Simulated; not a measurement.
# Cl8Tl2PdHg2, PBEsol: a self-consistent calculation at fixed positions

Program: an electronic-structure code (development build), plane waves with its own PAW datasets. The cell is a slab in vacuum. It was generated, and needn't be a real material.

## Input

Lengths are in Å, energies in eV and positions fractional. Keys for the starting density, mixing and convergence are left out.

```yaml
crystal:
  lattice:
    - [6.317322, 0.0, 0.0]
    - [2.508317, -9.443547, 0.0]
    - [0.0, 0.0, 13.954132]
  atoms:
    - { symbol: Cl, position: [0.979745, 0.712343, 0.055563] }
    - { symbol: Cl, position: [0.228396, 0.341769, 0.127038] }
    - { symbol: Tl, position: [0.69365, 0.884491, 0.256196] }
    - { symbol: Tl, position: [0.980534, 0.244261, 0.331577] }
    - { symbol: Pd, position: [0.127318, 0.01111, 0.093995] }
    - { symbol: Cl, position: [0.610009, 0.540898, 0.237982] }
    - { symbol: Cl, position: [0.067239, 0.571209, 0.359104] }
    - { symbol: Hg, position: [0.30385, 0.617293, 0.141289] }
    - { symbol: Hg, position: [0.926391, 0.407187, 0.048624] }
    - { symbol: Cl, position: [0.16161, 0.935043, 0.245335] }
    - { symbol: Cl, position: [0.797426, 0.152488, 0.135551] }
    - { symbol: Cl, position: [0.49514, 0.186189, 0.338819] }
    - { symbol: Cl, position: [0.43739, 0.888611, 0.049817] }
kpoints:
  mp_grid: { grid: [3, 2, 1], shift: [0.0, 0.5, 0.0] }
magnetization:
  spin_polarized: false
scf:
  occupations: { method: fermi_dirac, width: 0.0142 }
  lower_state_search: "off"
hamiltonian:
  pseudopotentials: { kind: paw }
  xc: pbesol
basis:
  ecutwfc: 420
```

## Result

- Free energy: -65324.0113 eV per cell, -5024.9239 eV per atom (its zero depends on the PAW datasets)
- Energy extrapolated to zero smearing: -65324.0077 eV per cell
- Valence electrons: 140
- k-points at the start of the run: 3
- Spin: not polarised

Electrons near each atom are the smooth valence density's integral over a sphere (radii in Å: Cl 1.28, Tl 1.40, Pd 1.40, Hg 1.40). The spheres may overlap, only waves up to 11 Å⁻¹ are summed, and the values aren't ionic charges.

| Atom | Electrons |
|---|---|
| Cl 1 | 6.16 |
| Cl 2 | 6.30 |
| Tl 3 | 11.10 |
| Tl 4 | 11.09 |
| Pd 5 | 17.52 |
| Cl 6 | 6.14 |
| Cl 7 | 6.04 |
| Hg 8 | 18.56 |
| Hg 9 | 18.58 |
| Cl 10 | 6.20 |
| Cl 11 | 6.19 |
| Cl 12 | 6.08 |
| Cl 13 | 6.32 |

Long-wave Fourier components of the smooth valence density, as its integral over the cell times exp(-iG·r), in electrons:

| h k l | d, Å | Re | Im |
|---|---|---|---|
| 0 0 1 | 13.954 | 53.4 | -93.2 |
| 0 1 0 | 9.444 | -3.39 | -2.02 |
| 0 1 1 | 7.821 | -4.13 | 5.11 |
| 0 1 -1 | 7.821 | -4.83 | 8.32 |
| 0 0 2 | 6.977 | -7.27 | -42.1 |
| 1 0 0 | 6.106 | 28.7 | -14.4 |
| 1 1 0 | 5.859 | 6.26 | -17.5 |
| 0 1 2 | 5.612 | 3.46 | -3.12 |
| 0 1 -2 | 5.612 | -21.0 | -8.26 |
| 1 0 1 | 5.594 | 7.38 | -24.8 |
| 1 0 -1 | 5.594 | 25.6 | -1.58 |
| 1 1 1 | 5.402 | 3.40 | -25.6 |
| 1 1 -1 | 5.402 | 14.1 | -8.19 |
| 0 2 0 | 4.722 | 14.1 | 1.27 |

This state isn't known to be the ground state.
